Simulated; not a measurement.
# Zn2Pr2, PBE: a self-consistent calculation at fixed positions

Program: an electronic-structure code (development build), plane waves with its own PAW datasets. The cell matches entry 9008828 of the Crystallography Open Database, at 0.981 times its volume per atom.

## Input

Lengths are in Å, energies in eV and positions fractional. Keys for the starting density, mixing and convergence are left out.

```yaml
crystal:
  lattice:
    - [3.64696354, 3.64696354, 0.0]
    - [0.0, 3.64696354, 3.64696354]
    - [3.64696354, 0.0, 3.64696354]
  atoms:
    - { symbol: Zn, position: [0.0, 0.0, 0.0] }
    - { symbol: Zn, position: [0.5, 0.5, 0.5] }
    - { symbol: Pr, position: [0.25, 0.25, 0.25] }
    - { symbol: Pr, position: [0.75, 0.75, 0.75] }
kpoints:
  mp_grid: { grid: [4, 4, 4], shift: [0.0, 0.0, 0.0] }
magnetization:
  spin_polarized: true
scf:
  occupations: { method: fermi_dirac }
hamiltonian:
  pseudopotentials: { kind: paw }
  xc: pbe
basis:
  ecutwfc: 420
```

## Result

- Free energy: -20508.3856 eV per cell, -5127.0964 eV per atom (its zero depends on the PAW datasets)
- Energy extrapolated to zero smearing: -20508.1653 eV per cell
- Valence electrons: 50
- k-points at the start of the run: 36 (the crystal's symmetry wasn't imposed)
- Spin: collinear
- Total spin moment of the cell: about 5.4 μB

Electrons near each atom are the smooth valence density's integral over a sphere (radii in Å: Zn 1.40, Pr 1.40). The spheres may overlap, only waves up to 11 Å⁻¹ are summed, and the values aren't ionic charges. The spin moments are the program's own, from other spheres that don't overlap.

| Atom | Electrons | Spin moment, μB |
|---|---|---|
| Zn 1 | 11.17 | 0.07 |
| Zn 2 | 11.17 | 0.07 |
| Pr 3 | 10.58 | 2.32 |
| Pr 4 | 10.58 | 2.32 |

Long-wave Fourier components of the smooth valence density, as its integral over the cell times exp(-iG·r), in electrons:

| h k l | d, Å | Re | Im |
|---|---|---|---|
| 1 1 0 | 3.647 | 4.40 | 0.00 |
| 0 1 1 | 3.647 | 4.40 | 0.00 |
| 1 0 1 | 3.647 | 4.40 | 0.00 |
| 0 1 -1 | 2.579 | 24.2 | 0.00 |
| 1 0 -1 | 2.579 | 24.2 | 0.00 |
| 1 2 1 | 2.579 | 24.2 | 0.00 |
| 1 -1 0 | 2.579 | 24.2 | 0.00 |
| 2 1 1 | 2.579 | 24.2 | 0.00 |
| 1 1 2 | 2.579 | 24.2 | 0.00 |
| 0 2 0 | 2.106 | 7.33 | 0.00 |
| 2 0 0 | 2.106 | 7.33 | 0.00 |
| 2 2 2 | 2.106 | 7.33 | 0.00 |
| 0 0 2 | 2.106 | 7.30 | 0.00 |
| 2 2 0 | 1.823 | 15.4 | 0.00 |

This state isn't known to be the ground state. An open f shell has many self-consistent states, and a run often ends in a higher one.
